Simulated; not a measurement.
# WCl6, PBE: a self-consistent calculation at fixed positions

Program: an electronic-structure code (development build), plane waves with its own PAW datasets. The cell is strained, with displaced atoms. It was generated, and needn't be a real material.

## Input

Lengths are in Å, energies in eV and positions fractional. Keys for the starting density, mixing and convergence are left out.

```yaml
crystal:
  lattice:
    - [3.039214, 5.086582, 0.043075]
    - [-3.221983, 5.192104, 0.124591]
    - [-3.235507, 1.854279, 5.584558]
  atoms:
    - { symbol: W, position: [0.932132, 0.027253, 0.982784] }
    - { symbol: Cl, position: [0.353821, 0.852922, 0.204188] }
    - { symbol: Cl, position: [0.787166, 0.105705, 0.289583] }
    - { symbol: Cl, position: [0.112958, 0.553735, 0.23612] }
    - { symbol: Cl, position: [0.57685, 0.126264, 0.792549] }
    - { symbol: Cl, position: [0.246069, 0.879712, 0.759642] }
    - { symbol: Cl, position: [0.910004, 0.460866, 0.758013] }
kpoints:
  mp_grid: { grid: [4, 4, 3], shift: [0.0, 0.5, 0.0] }
magnetization:
  spin_polarized: false
scf:
  occupations: { method: fermi_dirac }
  lower_state_search: "off"
hamiltonian:
  pseudopotentials: { kind: paw }
  xc: pbe
basis:
  ecutwfc: 420
```

## Result

- Free energy: -16866.0310 eV per cell, -2409.4330 eV per atom (its zero depends on the PAW datasets)
- Energy extrapolated to zero smearing: -16866.0252 eV per cell
- Valence electrons: 56
- k-points at the start of the run: 24
- Spin: not polarised

Electrons near each atom are the smooth valence density's integral over a sphere (radii in Å: W 1.40, Cl 1.28). The spheres may overlap, only waves up to 11 Å⁻¹ are summed, and the values aren't ionic charges.

| Atom | Electrons |
|---|---|
| W 1 | 12.76 |
| Cl 2 | 6.29 |
| Cl 3 | 6.15 |
| Cl 4 | 6.34 |
| Cl 5 | 6.33 |
| Cl 6 | 6.18 |
| Cl 7 | 6.26 |

Long-wave Fourier components of the smooth valence density, as its integral over the cell times exp(-iG·r), in electrons:

| h k l | d, Å | Re | Im |
|---|---|---|---|
| 0 0 1 | 5.512 | 13.9 | 1.26 |
| 0 1 1 | 5.216 | 15.2 | 0.81 |
| 1 0 0 | 5.009 | 11.6 | 1.64 |
| 1 1 0 | 4.861 | 11.7 | 2.64 |
| 0 1 0 | 4.457 | 14.5 | -0.29 |
| 1 0 -1 | 4.452 | 9.78 | 2.70 |
| 1 1 1 | 4.426 | 13.4 | -1.29 |
| 0 1 2 | 3.352 | 9.71 | 1.41 |
| 1 0 1 | 3.243 | 3.55 | 0.91 |
| 1 1 -1 | 3.172 | 2.62 | 3.34 |
| 1 -1 -1 | 3.128 | -5.07 | 3.14 |
| 1 2 1 | 3.047 | -2.56 | 1.36 |
| 2 1 0 | 2.961 | -2.27 | 2.94 |
| 1 1 2 | 2.821 | 2.06 | 3.66 |

This state isn't known to be the ground state.
